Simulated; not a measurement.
# K2NiO2Se3Lu3, r2SCAN +U: a self-consistent calculation at fixed positions

Program: an electronic-structure code (development build), plane waves with its own PAW datasets. The cell is a stack of two films. It was generated, and needn't be a real material.

## Input

Lengths are in Å, energies in eV and positions fractional. Keys for the starting density, mixing and convergence are left out.

```yaml
crystal:
  lattice:
    - [3.877358, -0.000544, 0.011249]
    - [-0.000544, 3.875045, 0.027749]
    - [0.044207, 0.109044, 15.268845]
  atoms:
    - { symbol: K, position: [0.557117, 0.907584, 0.072729] }
    - { symbol: K, position: [0.55703, 0.924907, 0.338523] }
    - { symbol: Ni, position: [0.072392, 0.412868, 0.214363] }
    - { symbol: O, position: [0.068032, 0.395443, 0.315173] }
    - { symbol: O, position: [0.044707, 0.417448, 0.104678] }
    - { symbol: Se, position: [0.817678, 0.048689, 0.534589] }
    - { symbol: Se, position: [0.346071, 0.574365, 0.715832] }
    - { symbol: Se, position: [0.808722, 0.032985, 0.892666] }
    - { symbol: Lu, position: [0.309855, 0.571095, 0.529522] }
    - { symbol: Lu, position: [0.852449, 0.046537, 0.708243] }
    - { symbol: Lu, position: [0.339676, 0.569007, 0.888094] }
kpoints:
  mp_grid: { grid: [5, 5, 2], shift: [0.5, 0.0, 0.5] }
magnetization:
  spin_polarized: true
scf:
  occupations: { method: fermi_dirac }
hamiltonian:
  pseudopotentials: { kind: paw }
  xc: r2scan
  hubbard:
    projectors: all-electron-ortho-atomic
    sites:
      - { species: Ni, l: d, u_eff: 5.51 }
      - { species: O, l: p, u_eff: 5.36 }
basis:
  ecutwfc: 500
```

## Result

- Free energy: -70736.7727 eV per cell, -6430.6157 eV per atom (its zero depends on the PAW datasets)
- Energy extrapolated to zero smearing: -70736.7163 eV per cell
- Valence electrons: 171
- k-points at the start of the run: 25
- Spin: collinear
- Total spin moment of the cell: about 2.0 μB

Electrons near each atom are the smooth valence density's integral over a sphere (radii in Å: K 1.40, Ni 1.38, O 0.95, Se 1.40, Lu 1.40). The spheres may overlap, only waves up to 11 Å⁻¹ are summed, and the values aren't ionic charges. The spin moments are the program's own, from other spheres that don't overlap.

| Atom | Electrons | Spin moment, μB |
|---|---|---|
| K 1 | 7.89 | 0.00 |
| K 2 | 7.88 | 0.00 |
| Ni 3 | 19.26 | 1.45 |
| O 4 | 5.95 | 0.17 |
| O 5 | 5.77 | 0.15 |
| Se 6 | 15.40 | 0.00 |
| Se 7 | 15.44 | 0.00 |
| Se 8 | 15.39 | 0.00 |
| Lu 9 | 22.95 | 0.00 |
| Lu 10 | 23.07 | 0.00 |
| Lu 11 | 23.04 | 0.00 |

Long-wave Fourier components of the smooth valence density, as its integral over the cell times exp(-iG·r), in electrons:

| h k l | d, Å | Re | Im |
|---|---|---|---|
| 0 0 1 | 15.268 | -8.65 | 34.9 |
| 0 0 2 | 7.634 | -7.94 | -3.08 |
| 0 0 3 | 5.089 | -21.1 | 25.9 |
| 1 0 0 | 3.877 | 8.59 | -11.9 |
| 0 1 0 | 3.875 | -14.1 | 2.81 |
| 0 0 4 | 3.817 | 9.38 | 7.97 |
| 0 1 1 | 3.769 | -16.5 | 13.7 |
| 1 0 1 | 3.763 | -8.16 | -12.4 |
| 1 0 -1 | 3.753 | 6.20 | 13.2 |
| 0 1 -1 | 3.743 | 8.84 | -15.7 |
| 0 1 2 | 3.475 | -5.38 | 12.6 |
| 1 0 2 | 3.465 | -16.8 | -18.5 |
| 1 0 -2 | 3.449 | -23.8 | 12.3 |
| 0 1 -2 | 3.435 | 9.72 | 14.5 |

This state isn't known to be the ground state.
